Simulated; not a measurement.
# Na4Sr2Ge8, revPBE: a self-consistent calculation at fixed positions

Program: an electronic-structure code (development build), plane waves with its own PAW datasets. The cell is a known structure type with other elements put in, then strained and with its atoms displaced. It was generated, and needn't be a real material.

## Input

Lengths are in Å, energies in eV and positions fractional. Keys for the starting density, mixing and convergence are left out.

```yaml
crystal:
  lattice:
    - [-0.01364, 6.311052, -0.048116]
    - [8.900795, -3.174876, 0.002081]
    - [0.442657, 0.046744, -6.35315]
  atoms:
    - { symbol: Na, position: [0.203458, 0.585815, 0.166531] }
    - { symbol: Na, position: [0.590622, 0.394673, 0.31191] }
    - { symbol: Na, position: [0.835601, 0.39833, 0.796434] }
    - { symbol: Na, position: [0.381662, 0.563329, 0.686066] }
    - { symbol: Sr, position: [0.758742, 0.002208, 0.734726] }
    - { symbol: Sr, position: [0.203053, 0.000495, 0.215444] }
    - { symbol: Ge, position: [0.194152, 0.811211, 0.819871] }
    - { symbol: Ge, position: [0.367303, 0.166718, 0.730165] }
    - { symbol: Ge, position: [0.744507, 0.139107, 0.22291] }
    - { symbol: Ge, position: [0.64302, 0.846613, 0.258513] }
    - { symbol: Ge, position: [0.800673, 0.690808, 0.027704] }
    - { symbol: Ge, position: [0.097461, 0.300413, 0.505517] }
    - { symbol: Ge, position: [0.16241, 0.306914, 0.976874] }
    - { symbol: Ge, position: [0.850702, 0.688561, 0.48376] }
kpoints:
  mp_grid: { grid: [3, 2, 3], shift: [0.5, 0.0, 0.0] }
magnetization:
  spin_polarized: false
scf:
  occupations: { method: fermi_dirac, width: 0.0841 }
  lower_state_search: "off"
hamiltonian:
  pseudopotentials: { kind: paw }
  xc: revpbe
basis:
  ecutwfc: 420
```

## Result

- Free energy: -47446.9632 eV per cell, -3389.0688 eV per atom (its zero depends on the PAW datasets)
- Energy extrapolated to zero smearing: -47446.9500 eV per cell
- Valence electrons: 168
- k-points at the start of the run: 10
- Spin: not polarised

Electrons near each atom are the smooth valence density's integral over a sphere (radii in Å: Na 1.40, Sr 1.40, Ge 1.40). The spheres may overlap, only waves up to 11 Å⁻¹ are summed, and the values aren't ionic charges.

| Atom | Electrons |
|---|---|
| Na 1 | 8.28 |
| Na 2 | 8.28 |
| Na 3 | 8.33 |
| Na 4 | 8.31 |
| Sr 5 | 8.01 |
| Sr 6 | 8.04 |
| Ge 7 | 12.68 |
| Ge 8 | 12.71 |
| Ge 9 | 12.74 |
| Ge 10 | 12.89 |
| Ge 11 | 12.82 |
| Ge 12 | 12.72 |
| Ge 13 | 12.78 |
| Ge 14 | 12.70 |

Long-wave Fourier components of the smooth valence density, as its integral over the cell times exp(-iG·r), in electrons:

| h k l | d, Å | Re | Im |
|---|---|---|---|
| 0 1 0 | 8.871 | -1.90 | -1.64 |
| 0 0 1 | 6.351 | 6.13 | -1.45 |
| 1 -1 0 | 5.956 | 11.1 | 5.01 |
| 1 0 0 | 5.936 | 12.2 | 3.77 |
| 0 1 1 | 5.350 | 9.86 | 0.52 |
| 0 1 -1 | 4.997 | -4.15 | 10.4 |
| 0 2 0 | 4.435 | -29.0 | -1.70 |
| 1 0 1 | 4.422 | 29.9 | -2.53 |
| 1 -1 -1 | 4.366 | -19.5 | 1.44 |
| 1 -2 0 | 4.327 | -24.3 | -3.98 |
| 1 -1 1 | 4.323 | 7.61 | -3.54 |
| 1 1 0 | 4.304 | -26.1 | 5.35 |
| 1 0 -1 | 4.256 | -22.9 | -11.3 |
| 0 2 1 | 3.766 | -3.81 | -2.81 |

This state isn't known to be the ground state.
